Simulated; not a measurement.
# Ge3O7P, r2SCAN with spin-orbit coupling: a self-consistent calculation at fixed positions

Program: an electronic-structure code (development build), plane waves with its own PAW datasets. The cell is a known structure type with other elements put in, at an estimated volume. It was generated, and needn't be a real material.

## Input

Lengths are in Å, energies in eV and positions fractional. Keys for the starting density, mixing and convergence are left out.

```yaml
crystal:
  lattice:
    - [4.003077, 2.31118, 2.283462]
    - [-4.003077, 2.31118, 2.283462]
    - [0.0, -4.62236, 2.283462]
  atoms:
    - { symbol: Ge, position: [0.97321, 0.58285, 0.58284] }
    - { symbol: Ge, position: [0.58284, 0.97321, 0.58285] }
    - { symbol: Ge, position: [0.58285, 0.58284, 0.97321] }
    - { symbol: O, position: [0.2914, 0.2915, 0.9723] }
    - { symbol: O, position: [0.9723, 0.2914, 0.2915] }
    - { symbol: O, position: [0.2915, 0.9723, 0.2914] }
    - { symbol: O, position: [0.8888, 0.8887, 0.8888] }
    - { symbol: O, position: [0.3567, 0.7345, 0.7344] }
    - { symbol: O, position: [0.7344, 0.3567, 0.7345] }
    - { symbol: O, position: [0.7345, 0.7344, 0.3567] }
    - { symbol: P, position: [0.1231, 0.123, 0.1231] }
kpoints:
  mp_grid: { grid: [4, 4, 4], shift: [0.0, 0.0, 0.0] }
magnetization:
  noncollinear: true
  spin_orbit: true
scf:
  occupations: { method: fermi_dirac }
hamiltonian:
  pseudopotentials: { kind: paw_fr }
  xc: r2scan
basis:
  ecutwfc: 500
```

## Result

- Free energy: -17636.6570 eV per cell, -1603.3325 eV per atom (its zero depends on the PAW datasets)
- Energy extrapolated to zero smearing: -17636.6252 eV per cell
- Valence electrons: 89
- k-points at the start of the run: 36
- Spin: spinor wavefunctions, with every site's spin moment under 0.01 μB

Electrons near each atom are the smooth valence density's integral over a sphere (radii in Å: Ge 1.40, O 0.95, P 1.39). The spheres may overlap, only waves up to 11 Å⁻¹ are summed, and the values aren't ionic charges.

| Atom | Electrons |
|---|---|
| Ge 1 | 13.73 |
| Ge 2 | 13.73 |
| Ge 3 | 13.73 |
| O 4 | 5.97 |
| O 5 | 5.97 |
| O 6 | 5.97 |
| O 7 | 5.95 |
| O 8 | 5.79 |
| O 9 | 5.79 |
| O 10 | 5.79 |
| P 11 | 9.40 |

Long-wave Fourier components of the smooth valence density, as its integral over the cell times exp(-iG·r), in electrons:

| h k l | d, Å | Re | Im |
|---|---|---|---|
| 0 0 1 | 4.873 | -4.22 | 11.9 |
| 0 1 0 | 4.873 | -4.22 | 11.9 |
| 1 0 0 | 4.873 | -4.22 | 11.9 |
| 0 1 -1 | 4.003 | 0.22 | 0.00 |
| 1 0 -1 | 4.003 | 0.22 | 0.00 |
| 1 -1 0 | 4.003 | 0.22 | -0.01 |
| 1 1 -1 | 3.093 | 30.4 | -9.63 |
| 1 -1 1 | 3.093 | 30.4 | -9.64 |
| 1 -1 -1 | 3.093 | 30.4 | 9.63 |
| 1 1 0 | 3.071 | -14.0 | -11.4 |
| 0 1 1 | 3.071 | -14.0 | -11.4 |
| 1 0 1 | 3.071 | -14.0 | -11.4 |
| 0 1 -2 | 2.448 | -6.21 | 4.42 |
| 1 0 -2 | 2.448 | -6.18 | 4.40 |

This state isn't known to be the ground state.
